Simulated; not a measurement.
# Cd2Au2S3Cs2, BLYP: a self-consistent calculation at fixed positions

Program: an electronic-structure code (development build), plane waves with its own PAW datasets. The cell is a crystal's, with a point defect. It was generated, and needn't be a real material.

## Input

Lengths are in Å, energies in eV and positions fractional. Keys for the starting density, mixing and convergence are left out.

```yaml
crystal:
  lattice:
    - [6.567943, 0.029233, 0.007915]
    - [3.252766, -7.014063, -0.009432]
    - [-0.007258, -0.011502, -6.044069]
  atoms:
    - { symbol: Cd, position: [0.742698, 0.993794, 0.514887] }
    - { symbol: Cd, position: [0.259882, 0.995797, 0.510688] }
    - { symbol: Au, position: [0.496268, 0.989555, 0.002904] }
    - { symbol: Au, position: [0.988724, 0.990769, 0.005257] }
    - { symbol: S, position: [0.614809, 0.768876, 0.734495] }
    - { symbol: S, position: [0.90054, 0.224756, 0.696941] }
    - { symbol: S, position: [0.10651, 0.790075, 0.27612] }
    - { symbol: Cs, position: [0.250424, 0.508006, 0.805613] }
    - { symbol: Cs, position: [0.757967, 0.491532, 0.209091] }
kpoints:
  mp_grid: { grid: [3, 3, 3], shift: [0.5, 0.5, 0.5] }
magnetization:
  spin_polarized: false
scf:
  occupations: { method: cold, width: 0.0128 }
  lower_state_search: "off"
hamiltonian:
  pseudopotentials: { kind: paw }
  xc: blyp
total_charge: -1
basis:
  ecutwfc: 420
```

## Result

- Free energy: -56986.3169 eV per cell, -6331.8130 eV per atom (its zero depends on the PAW datasets)
- Energy extrapolated to zero smearing: -56986.3169 eV per cell
- Valence electrons: 115
- k-points at the start of the run: 14
- Spin: not polarised

Electrons near each atom are the smooth valence density's integral over a sphere (radii in Å: Cd 1.40, Au 1.40, S 1.32, Cs 1.40). The spheres may overlap, only waves up to 11 Å⁻¹ are summed, and the values aren't ionic charges.

| Atom | Electrons |
|---|---|
| Cd 1 | 18.72 |
| Cd 2 | 18.74 |
| Au 3 | 17.91 |
| Au 4 | 18.03 |
| S 5 | 5.51 |
| S 6 | 5.35 |
| S 7 | 5.58 |
| Cs 8 | 6.71 |
| Cs 9 | 6.71 |

Long-wave Fourier components of the smooth valence density, as its integral over the cell times exp(-iG·r), in electrons:

| h k l | d, Å | Re | Im |
|---|---|---|---|
| 0 1 0 | 7.028 | 60.0 | 8.36 |
| 0 0 1 | 6.044 | -1.10 | 6.55 |
| 1 0 0 | 5.971 | 2.33 | 3.93 |
| 1 1 0 | 5.930 | 1.68 | -3.26 |
| 0 1 1 | 4.591 | -2.78 | 3.04 |
| 0 1 -1 | 4.574 | -9.33 | -0.83 |
| 1 0 -1 | 4.256 | -1.13 | 3.19 |
| 1 0 1 | 4.240 | 1.96 | -4.01 |
| 1 1 -1 | 4.234 | 2.60 | 5.48 |
| 1 1 1 | 4.232 | -1.12 | -1.64 |
| 1 -1 0 | 3.830 | -3.32 | 3.64 |
| 1 2 0 | 3.799 | -4.40 | -2.05 |
| 0 2 0 | 3.514 | 54.0 | 6.28 |
| 2 1 0 | 3.284 | 12.9 | 2.56 |

This state isn't known to be the ground state.
